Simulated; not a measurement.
# Sn2Rb4Au7, a composed functional: a self-consistent calculation at fixed positions

Program: an electronic-structure code (development build), plane waves with its own PAW datasets. The cell matches entry 7209423 of the Crystallography Open Database, at 1.038 times its volume per atom.

## Input

Lengths are in Å, energies in eV and positions fractional. Keys for the starting density, mixing and convergence are left out.

```yaml
crystal:
  lattice:
    - [6.885253, 0.0, 0.0]
    - [-3.442626, 5.962805, 0.0]
    - [-3.442626, 1.987602, 9.816795]
  atoms:
    - { symbol: Sn, position: [0.4507, 0.5493, 0.3521] }
    - { symbol: Sn, position: [0.5493, 0.4507, 0.6479] }
    - { symbol: Rb, position: [0.8122, 0.1878, 0.4366] }
    - { symbol: Rb, position: [0.1878, 0.8122, 0.5634] }
    - { symbol: Au, position: [0.0, 0.0, 0.0] }
    - { symbol: Au, position: [0.7867, 0.2133, 0.7688] }
    - { symbol: Au, position: [0.7867, 0.8046, 0.7688] }
    - { symbol: Au, position: [0.1954, 0.2133, 0.7688] }
    - { symbol: Au, position: [0.2133, 0.7867, 0.2312] }
    - { symbol: Au, position: [0.8046, 0.7867, 0.2312] }
    - { symbol: Au, position: [0.2133, 0.1954, 0.2312] }
    - { symbol: Rb, position: [0.6848, 0.3152, 0.0544] }
    - { symbol: Rb, position: [0.3152, 0.6848, 0.9456] }
kpoints:
  mp_grid: { grid: [3, 3, 2], shift: [0.0, 0.0, 0.0] }
magnetization:
  spin_polarized: false
scf:
  occupations: { method: fermi_dirac }
  lower_state_search: "off"
hamiltonian:
  pseudopotentials: { kind: paw }
  xc:
    exchange: { pbe: { weight: 1.0, kappa: 1.055, mu: 0.1744 } }
    correlation: lyp
basis:
  ecutwfc: 420
```

## Result

- Free energy: -116409.2987 eV per cell, -8954.5614 eV per atom (its zero depends on the PAW datasets)
- Energy extrapolated to zero smearing: -116409.2391 eV per cell
- Valence electrons: 197
- k-points at the start of the run: 8
- Spin: not polarised

Electrons near each atom are the smooth valence density's integral over a sphere (radii in Å: Sn 1.40, Rb 1.40, Au 1.40). The spheres may overlap, only waves up to 11 Å⁻¹ are summed, and the values aren't ionic charges.

| Atom | Electrons |
|---|---|
| Sn 1 | 12.39 |
| Sn 2 | 12.39 |
| Rb 3 | 7.44 |
| Rb 4 | 7.44 |
| Au 5 | 17.85 |
| Au 6 | 17.86 |
| Au 7 | 17.86 |
| Au 8 | 17.86 |
| Au 9 | 17.86 |
| Au 10 | 17.86 |
| Au 11 | 17.86 |
| Rb 12 | 7.44 |
| Rb 13 | 7.44 |

Long-wave Fourier components of the smooth valence density, as its integral over the cell times exp(-iG·r), in electrons:

| h k l | d, Å | Re | Im |
|---|---|---|---|
| 0 0 1 | 9.817 | 15.5 | 0.00 |
| 1 0 0 | 5.844 | 20.1 | 0.00 |
| 1 -1 -1 | 5.844 | 20.1 | 0.00 |
| 0 1 0 | 5.844 | 20.1 | 0.00 |
| 1 0 -1 | 5.527 | 52.2 | 0.00 |
| 1 -1 0 | 5.527 | 52.2 | 0.00 |
| 0 1 1 | 5.527 | 52.2 | 0.00 |
| 0 0 2 | 4.908 | -63.7 | 0.00 |
| 0 1 -1 | 4.634 | -6.23 | 0.00 |
| 1 0 1 | 4.634 | -6.23 | 0.00 |
| 1 -1 -2 | 4.634 | -6.21 | 0.00 |
| 0 1 2 | 4.190 | -1.04 | 0.00 |
| 1 0 -2 | 4.190 | -1.04 | 0.00 |
| 1 -1 1 | 4.190 | -1.04 | 0.00 |

This state isn't known to be the ground state.
